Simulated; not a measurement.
# Ni2Y2In4, PBEsol with spin-orbit coupling: a self-consistent calculation at fixed positions

Program: an electronic-structure code (development build), plane waves with its own PAW datasets. The cell is strained, with displaced atoms. It was generated, and needn't be a real material.

## Input

Lengths are in Å, energies in eV and positions fractional. Keys for the starting density, mixing and convergence are left out.

```yaml
crystal:
  lattice:
    - [4.427652, 0.148808, -0.009658]
    - [2.034162, -5.001605, 0.107031]
    - [0.016338, 0.156733, -7.296224]
  atoms:
    - { symbol: Ni, position: [0.816161, 0.476613, 0.786291] }
    - { symbol: Ni, position: [0.183539, 0.624206, 0.249038] }
    - { symbol: "Y", position: [0.055974, 0.90207, 0.743366] }
    - { symbol: "Y", position: [0.011395, 0.152303, 0.207487] }
    - { symbol: In, position: [0.280615, 0.307549, 0.954141] }
    - { symbol: In, position: [0.558686, 0.724084, 0.464527] }
    - { symbol: In, position: [0.653408, 0.771896, 0.072073] }
    - { symbol: In, position: [0.286043, 0.264961, 0.55996] }
kpoints:
  mp_grid: { grid: [4, 4, 3], shift: [0.0, 0.5, 0.0] }
magnetization:
  noncollinear: true
  spin_orbit: true
scf:
  occupations: { method: fermi_dirac }
hamiltonian:
  pseudopotentials: { kind: paw_fr }
  xc: pbesol
basis:
  ecutwfc: 420
```

## Result

- Free energy: -41312.0559 eV per cell, -5164.0070 eV per atom (its zero depends on the PAW datasets)
- Energy extrapolated to zero smearing: -41311.9851 eV per cell
- Valence electrons: 110
- k-points at the start of the run: 24
- Spin: spinor wavefunctions, with every site's spin moment under 0.01 μB

Electrons near each atom are the smooth valence density's integral over a sphere (radii in Å: Ni 1.38, Y 1.40, In 1.40). The spheres may overlap, only waves up to 11 Å⁻¹ are summed, and the values aren't ionic charges.

| Atom | Electrons |
|---|---|
| Ni 1 | 17.79 |
| Ni 2 | 17.69 |
| Y 3 | 8.93 |
| Y 4 | 9.08 |
| In 5 | 11.88 |
| In 6 | 11.66 |
| In 7 | 11.73 |
| In 8 | 11.66 |

Long-wave Fourier components of the smooth valence density, as its integral over the cell times exp(-iG·r), in electrons:

| h k l | d, Å | Re | Im |
|---|---|---|---|
| 0 0 1 | 7.291 | 5.53 | -0.21 |
| 0 1 0 | 5.064 | -21.2 | 7.57 |
| 0 1 -1 | 4.246 | -18.1 | 1.00 |
| 1 0 0 | 4.157 | 8.04 | -10.4 |
| 0 1 1 | 4.077 | 13.1 | -6.15 |
| 1 1 0 | 3.952 | -15.4 | -10.1 |
| 0 0 2 | 3.646 | -12.8 | -1.85 |
| 1 0 1 | 3.642 | -9.05 | 8.52 |
| 1 0 -1 | 3.581 | 22.0 | 3.57 |
| 1 1 -1 | 3.497 | -19.8 | 9.36 |
| 1 1 1 | 3.453 | 10.1 | -5.52 |
| 0 1 -2 | 3.021 | 11.3 | 2.85 |
| 0 1 2 | 2.900 | 12.2 | -16.9 |
| 1 -1 0 | 2.776 | 9.14 | 4.53 |

This state isn't known to be the ground state.
